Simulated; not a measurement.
# Zn12Lu, r2SCAN: a self-consistent calculation at fixed positions

Program: an electronic-structure code (development build), plane waves with its own PAW datasets. The cell is a known structure type with other elements put in, at an estimated volume. It was generated, and needn't be a real material.

## Input

Lengths are in Å, energies in eV and positions fractional. Keys for the starting density, mixing and convergence are left out.

```yaml
crystal:
  lattice:
    - [0.0, 0.0, 5.138023]
    - [4.405305, -4.405305, 2.569012]
    - [4.405305, 4.405305, -2.569012]
  atoms:
    - { symbol: Zn, position: [0.5, 0.0, 0.5] }
    - { symbol: Zn, position: [0.5, 0.5, 0.0] }
    - { symbol: Zn, position: [0.0, 0.0, 0.5] }
    - { symbol: Zn, position: [0.0, 0.5, 0.0] }
    - { symbol: Lu, position: [0.0, 0.0, 0.0] }
    - { symbol: Zn, position: [0.0, 0.361, 0.361] }
    - { symbol: Zn, position: [0.361, 0.639, 0.361] }
    - { symbol: Zn, position: [0.0, 0.639, 0.639] }
    - { symbol: Zn, position: [0.639, 0.361, 0.639] }
    - { symbol: Zn, position: [0.5, 0.777, 0.777] }
    - { symbol: Zn, position: [0.277, 0.223, 0.777] }
    - { symbol: Zn, position: [0.5, 0.223, 0.223] }
    - { symbol: Zn, position: [0.723, 0.777, 0.223] }
kpoints:
  mp_grid: { grid: [4, 3, 3], shift: [0.0, 0.5, 0.5] }
magnetization:
  spin_polarized: false
scf:
  occupations: { method: cold, width: 0.0196 }
  lower_state_search: "off"
hamiltonian:
  pseudopotentials: { kind: paw }
  xc: r2scan
basis:
  ecutwfc: 500
```

## Result

- Free energy: -54653.8790 eV per cell, -4204.1445 eV per atom (its zero depends on the PAW datasets)
- Energy extrapolated to zero smearing: -54653.8788 eV per cell
- Valence electrons: 169
- k-points at the start of the run: 14
- Spin: not polarised

Electrons near each atom are the smooth valence density's integral over a sphere (radii in Å: Zn 1.40, Lu 1.40). The spheres may overlap, only waves up to 11 Å⁻¹ are summed, and the values aren't ionic charges.

| Atom | Electrons |
|---|---|
| Zn 1 | 11.52 |
| Zn 2 | 11.52 |
| Zn 3 | 11.53 |
| Zn 4 | 11.53 |
| Lu 5 | 22.79 |
| Zn 6 | 11.33 |
| Zn 7 | 11.33 |
| Zn 8 | 11.33 |
| Zn 9 | 11.33 |
| Zn 10 | 11.41 |
| Zn 11 | 11.41 |
| Zn 12 | 11.41 |
| Zn 13 | 11.41 |

Long-wave Fourier components of the smooth valence density, as its integral over the cell times exp(-iG·r), in electrons:

| h k l | d, Å | Re | Im |
|---|---|---|---|
| 0 0 1 | 6.230 | 1.83 | 0.00 |
| 0 1 0 | 6.230 | 1.83 | 0.00 |
| 1 0 0 | 4.438 | 4.24 | 0.00 |
| 1 0 -1 | 4.438 | 4.25 | 0.00 |
| 1 1 -1 | 4.438 | 4.25 | 0.00 |
| 1 1 0 | 4.438 | 4.25 | 0.00 |
| 0 1 -1 | 4.405 | -1.88 | 0.00 |
| 0 1 1 | 4.405 | -1.88 | 0.00 |
| 1 0 1 | 3.127 | 16.7 | 0.00 |
| 1 0 -2 | 3.127 | 16.8 | 0.00 |
| 1 1 1 | 3.127 | 16.7 | 0.00 |
| 1 1 -2 | 3.127 | 16.8 | 0.00 |
| 1 2 -1 | 3.127 | 16.8 | 0.00 |
| 1 -1 0 | 3.127 | 16.7 | 0.00 |

This state isn't known to be the ground state.
